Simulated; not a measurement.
# Mo2Te2Ni2, RPBE: a self-consistent calculation at fixed positions

Program: an electronic-structure code (development build), plane waves with its own PAW datasets. The cell is a known structure type with other elements put in, then strained and with its atoms displaced. It was generated, and needn't be a real material.

## Input

Lengths are in Å, energies in eV and positions fractional. Keys for the starting density, mixing and convergence are left out.

```yaml
crystal:
  lattice:
    - [5.510357, 0.061367, -0.116676]
    - [0.059129, 5.245186, -0.001251]
    - [-0.196787, -0.00219, 8.680691]
  atoms:
    - { symbol: Mo, position: [0.942157, 0.031514, 0.57183] }
    - { symbol: Mo, position: [0.58331, 0.481929, 0.464696] }
    - { symbol: Te, position: [0.992257, 0.042167, 0.014774] }
    - { symbol: Te, position: [0.474711, 0.514246, 0.980757] }
    - { symbol: Ni, position: [0.021324, 0.434693, 0.264051] }
    - { symbol: Ni, position: [0.491288, 0.004244, 0.7521] }
kpoints:
  mp_grid: { grid: [3, 4, 2], shift: [0.5, 0.0, 0.5] }
magnetization:
  spin_polarized: false
scf:
  occupations: { method: fermi_dirac }
  lower_state_search: "off"
hamiltonian:
  pseudopotentials: { kind: paw }
  xc: rpbe
basis:
  ecutwfc: 420
```

## Result

- Free energy: -35578.2841 eV per cell, -5929.7140 eV per atom (its zero depends on the PAW datasets)
- Energy extrapolated to zero smearing: -35578.0308 eV per cell
- Valence electrons: 96
- k-points at the start of the run: 12
- Spin: not polarised

Electrons near each atom are the smooth valence density's integral over a sphere (radii in Å: Mo 1.40, Te 1.40, Ni 1.38). The spheres may overlap, only waves up to 11 Å⁻¹ are summed, and the values aren't ionic charges.

| Atom | Electrons |
|---|---|
| Mo 1 | 11.94 |
| Mo 2 | 11.95 |
| Te 3 | 13.79 |
| Te 4 | 13.80 |
| Ni 5 | 16.86 |
| Ni 6 | 16.85 |

Long-wave Fourier components of the smooth valence density, as its integral over the cell times exp(-iG·r), in electrons:

| h k l | d, Å | Re | Im |
|---|---|---|---|
| 0 0 1 | 8.675 | 4.08 | 3.27 |
| 1 0 0 | 5.505 | 0.82 | 5.38 |
| 0 1 0 | 5.244 | 0.79 | -12.7 |
| 1 0 -1 | 4.743 | 0.04 | 17.9 |
| 1 0 1 | 4.559 | -2.81 | -37.4 |
| 0 1 1 | 4.488 | -3.58 | 35.5 |
| 0 1 -1 | 4.487 | 7.62 | -32.5 |
| 0 0 2 | 4.337 | 8.19 | 0.14 |
| 1 1 0 | 3.840 | 10.5 | -8.35 |
| 1 -1 0 | 3.755 | 8.74 | 12.1 |
| 1 1 -1 | 3.552 | 11.6 | -0.79 |
| 1 -1 -1 | 3.485 | 2.28 | 6.11 |
| 1 0 -2 | 3.482 | -2.63 | 19.2 |
| 1 1 1 | 3.473 | 0.98 | 2.62 |

This state isn't known to be the ground state.
